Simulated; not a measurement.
# Zn2CaSb2, PBE: a self-consistent calculation at fixed positions

Program: an electronic-structure code (development build), plane waves with its own PAW datasets. The cell is strained, with displaced atoms. It was generated, and needn't be a real material.

## Input

Lengths are in Å, energies in eV and positions fractional. Keys for the starting density, mixing and convergence are left out.

```yaml
crystal:
  lattice:
    - [4.460737, 0.008424, -0.014435]
    - [-2.223073, 3.832903, 0.014893]
    - [-0.02426, 0.014896, 7.431645]
  atoms:
    - { symbol: Zn, position: [0.336403, 0.674044, 0.629578] }
    - { symbol: Zn, position: [0.673655, 0.335865, 0.365621] }
    - { symbol: Ca, position: [0.012115, 0.00543, 0.998608] }
    - { symbol: Sb, position: [0.332792, 0.671638, 0.255697] }
    - { symbol: Sb, position: [0.651037, 0.327201, 0.738031] }
kpoints:
  mp_grid: { grid: [5, 5, 3], shift: [0.5, 0.0, 0.5] }
magnetization:
  spin_polarized: false
scf:
  occupations: { method: gaussian, width: 0.0346 }
  lower_state_search: "off"
hamiltonian:
  pseudopotentials: { kind: paw }
  xc: pbe
basis:
  ecutwfc: 420
```

## Result

- Free energy: -21426.1391 eV per cell, -4285.2278 eV per atom (its zero depends on the PAW datasets)
- Energy extrapolated to zero smearing: -21426.1391 eV per cell
- Valence electrons: 64
- k-points at the start of the run: 38
- Spin: not polarised

Electrons near each atom are the smooth valence density's integral over a sphere (radii in Å: Zn 1.40, Ca 1.40, Sb 1.40). The spheres may overlap, only waves up to 11 Å⁻¹ are summed, and the values aren't ionic charges.

| Atom | Electrons |
|---|---|
| Zn 1 | 11.21 |
| Zn 2 | 11.21 |
| Ca 3 | 8.43 |
| Sb 4 | 13.28 |
| Sb 5 | 13.29 |

Long-wave Fourier components of the smooth valence density, as its integral over the cell times exp(-iG·r), in electrons:

| h k l | d, Å | Re | Im |
|---|---|---|---|
| 0 0 1 | 7.431 | -7.81 | -0.18 |
| 1 0 0 | 3.863 | -14.2 | -0.82 |
| 1 -1 0 | 3.850 | -13.7 | -0.78 |
| 0 1 0 | 3.837 | -12.6 | 0.02 |
| 0 0 2 | 3.716 | -15.9 | -0.76 |
| 1 0 -1 | 3.433 | 17.7 | 0.27 |
| 1 -1 -1 | 3.429 | 7.12 | -1.05 |
| 1 0 1 | 3.422 | 7.68 | -1.85 |
| 0 1 1 | 3.415 | 18.3 | 0.35 |
| 1 -1 1 | 3.408 | 18.8 | 0.90 |
| 0 1 -1 | 3.404 | 6.71 | -0.80 |
| 1 -1 -2 | 2.684 | 1.80 | 0.16 |
| 1 0 -2 | 2.683 | 26.6 | -1.28 |
| 0 1 2 | 2.675 | 25.4 | 0.16 |

This state isn't known to be the ground state.
